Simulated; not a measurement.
# Bi2Cu2O8, r2SCAN: a self-consistent calculation at fixed positions

Program: an electronic-structure code (development build), plane waves with its own PAW datasets. The cell is a known structure type with other elements put in, at an estimated volume. It was generated, and needn't be a real material.

## Input

Lengths are in Å, energies in eV and positions fractional. Keys for the starting density, mixing and convergence are left out.

```yaml
crystal:
  lattice:
    - [-0.03543346, 5.15300535, 0.0]
    - [2.62492993, 2.57650217, 5.93250088]
    - [2.62492993, 2.57650217, -5.93250088]
  atoms:
    - { symbol: Bi, position: [0.25, 0.6363, 0.3637] }
    - { symbol: Bi, position: [0.75, 0.3637, 0.6363] }
    - { symbol: Cu, position: [0.25, 0.139, 0.861] }
    - { symbol: Cu, position: [0.75, 0.861, 0.139] }
    - { symbol: O, position: [0.3584, 0.3617, 0.9411] }
    - { symbol: O, position: [0.1416, 0.0589, 0.6383] }
    - { symbol: O, position: [0.6416, 0.6383, 0.0589] }
    - { symbol: O, position: [0.8584, 0.9411, 0.3617] }
    - { symbol: O, position: [0.1179, 0.7108, 0.8146] }
    - { symbol: O, position: [0.3821, 0.1854, 0.2892] }
    - { symbol: O, position: [0.8821, 0.2892, 0.1854] }
    - { symbol: O, position: [0.6179, 0.8146, 0.7108] }
kpoints:
  mp_grid: { grid: [5, 4, 4], shift: [0.5, 0.0, 0.0] }
magnetization:
  spin_polarized: false
scf:
  occupations: { method: fermi_dirac }
  lower_state_search: "off"
hamiltonian:
  pseudopotentials: { kind: paw }
  xc: r2scan
basis:
  ecutwfc: 500
```

## Result

- Free energy: -42615.4115 eV per cell, -3551.2843 eV per atom (its zero depends on the PAW datasets)
- Energy extrapolated to zero smearing: -42615.1834 eV per cell
- Valence electrons: 116
- k-points at the start of the run: 27
- Spin: not polarised

Electrons near each atom are the smooth valence density's integral over a sphere (radii in Å: Bi 1.40, Cu 1.40, O 0.95). The spheres may overlap, only waves up to 11 Å⁻¹ are summed, and the values aren't ionic charges.

| Atom | Electrons |
|---|---|
| Bi 1 | 12.48 |
| Bi 2 | 12.48 |
| Cu 3 | 20.26 |
| Cu 4 | 20.26 |
| O 5 | 5.62 |
| O 6 | 5.62 |
| O 7 | 5.62 |
| O 8 | 5.62 |
| O 9 | 5.51 |
| O 10 | 5.51 |
| O 11 | 5.51 |
| O 12 | 5.51 |

Long-wave Fourier components of the smooth valence density, as its integral over the cell times exp(-iG·r), in electrons:

| h k l | d, Å | Re | Im |
|---|---|---|---|
| 0 1 -1 | 5.933 | -11.3 | 0.00 |
| 0 0 1 | 4.828 | 11.7 | 0.00 |
| 0 1 0 | 4.828 | 11.7 | 0.00 |
| 1 0 1 | 4.726 | 12.3 | 0.00 |
| 1 1 0 | 4.726 | -12.3 | 0.00 |
| 0 1 -2 | 3.167 | -18.0 | 0.00 |
| 0 2 -1 | 3.167 | -18.0 | 0.00 |
| 1 1 -1 | 3.141 | -44.0 | 0.00 |
| 1 -1 1 | 3.141 | 44.0 | 0.00 |
| 1 2 -1 | 3.137 | -16.8 | 0.00 |
| 1 -1 2 | 3.137 | 16.8 | 0.00 |
| 1 0 2 | 3.125 | 45.8 | 0.00 |
| 1 2 0 | 3.125 | -45.8 | 0.00 |
| 0 2 -2 | 2.966 | -27.2 | 0.00 |

This state isn't known to be the ground state.
